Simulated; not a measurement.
# Rh4Se4Sb4, a composed functional: a self-consistent calculation at fixed positions

Program: an electronic-structure code (development build), plane waves with its own PAW datasets. The cell is a crystal's, with a point defect. It was generated, and needn't be a real material.

## Input

Lengths are in Å, energies in eV and positions fractional. Keys for the starting density, mixing and convergence are left out.

```yaml
crystal:
  lattice:
    - [6.166552, -0.003004, 0.023981]
    - [-0.003004, 6.098449, 0.044408]
    - [0.023981, 0.044408, 6.44663]
  atoms:
    - { symbol: Rh, position: [0.996425, 0.011627, 0.001232] }
    - { symbol: Rh, position: [0.500178, 0.001715, 0.493451] }
    - { symbol: Rh, position: [0.498013, 0.499827, 0.019271] }
    - { symbol: Se, position: [0.004837, 0.499658, 0.504629] }
    - { symbol: Sb, position: [0.627975, 0.620661, 0.617067] }
    - { symbol: Sb, position: [0.88429, 0.38207, 0.111498] }
    - { symbol: Sb, position: [0.123902, 0.876599, 0.370953] }
    - { symbol: Sb, position: [0.376255, 0.117758, 0.875928] }
    - { symbol: Se, position: [0.376648, 0.378792, 0.38424] }
    - { symbol: Rh, position: [0.122935, 0.613087, 0.85511] }
    - { symbol: Se, position: [0.8795, 0.120256, 0.636999] }
    - { symbol: Se, position: [0.639662, 0.859372, 0.131223] }
kpoints:
  mp_grid: { grid: [3, 3, 3], shift: [0.0, 0.0, 0.0] }
magnetization:
  spin_polarized: false
scf:
  occupations: { method: fermi_dirac, width: 0.054 }
  lower_state_search: "off"
hamiltonian:
  pseudopotentials: { kind: paw }
  xc: { exchange: rpw86, correlation: pbe }
basis:
  ecutwfc: 420
```

## Result

- Free energy: -73936.5111 eV per cell, -6161.3759 eV per atom (its zero depends on the PAW datasets)
- Energy extrapolated to zero smearing: -73936.4943 eV per cell
- Valence electrons: 192
- k-points at the start of the run: 14
- Spin: not polarised

Electrons near each atom are the smooth valence density's integral over a sphere (radii in Å: Rh 1.40, Se 1.40, Sb 1.40). The spheres may overlap, only waves up to 11 Å⁻¹ are summed, and the values aren't ionic charges.

| Atom | Electrons |
|---|---|
| Rh 1 | 16.51 |
| Rh 2 | 16.43 |
| Rh 3 | 16.40 |
| Se 4 | 15.36 |
| Sb 5 | 13.20 |
| Sb 6 | 13.26 |
| Sb 7 | 13.19 |
| Sb 8 | 13.16 |
| Se 9 | 15.17 |
| Rh 10 | 16.22 |
| Se 11 | 15.10 |
| Se 12 | 15.12 |

Long-wave Fourier components of the smooth valence density, as its integral over the cell times exp(-iG·r), in electrons:

| h k l | d, Å | Re | Im |
|---|---|---|---|
| 0 0 1 | 6.446 | 0.35 | 0.67 |
| 1 0 0 | 6.166 | 1.67 | -0.20 |
| 0 1 0 | 6.098 | -1.65 | 0.34 |
| 1 0 1 | 4.473 | 3.96 | 9.55 |
| 0 1 1 | 4.462 | 1.94 | 1.23 |
| 1 0 -1 | 4.439 | 1.59 | -5.40 |
| 0 1 -1 | 4.399 | -2.41 | 1.74 |
| 1 -1 0 | 4.338 | 2.77 | 5.66 |
| 1 1 0 | 4.334 | -1.33 | 3.46 |
| 1 1 1 | 3.622 | 15.5 | -1.24 |
| 1 -1 -1 | 3.607 | 18.2 | 9.19 |
| 1 -1 1 | 3.591 | 16.7 | -5.70 |
| 1 1 -1 | 3.571 | 17.6 | -4.61 |
| 0 0 2 | 3.223 | 43.2 | -2.78 |

This state isn't known to be the ground state.
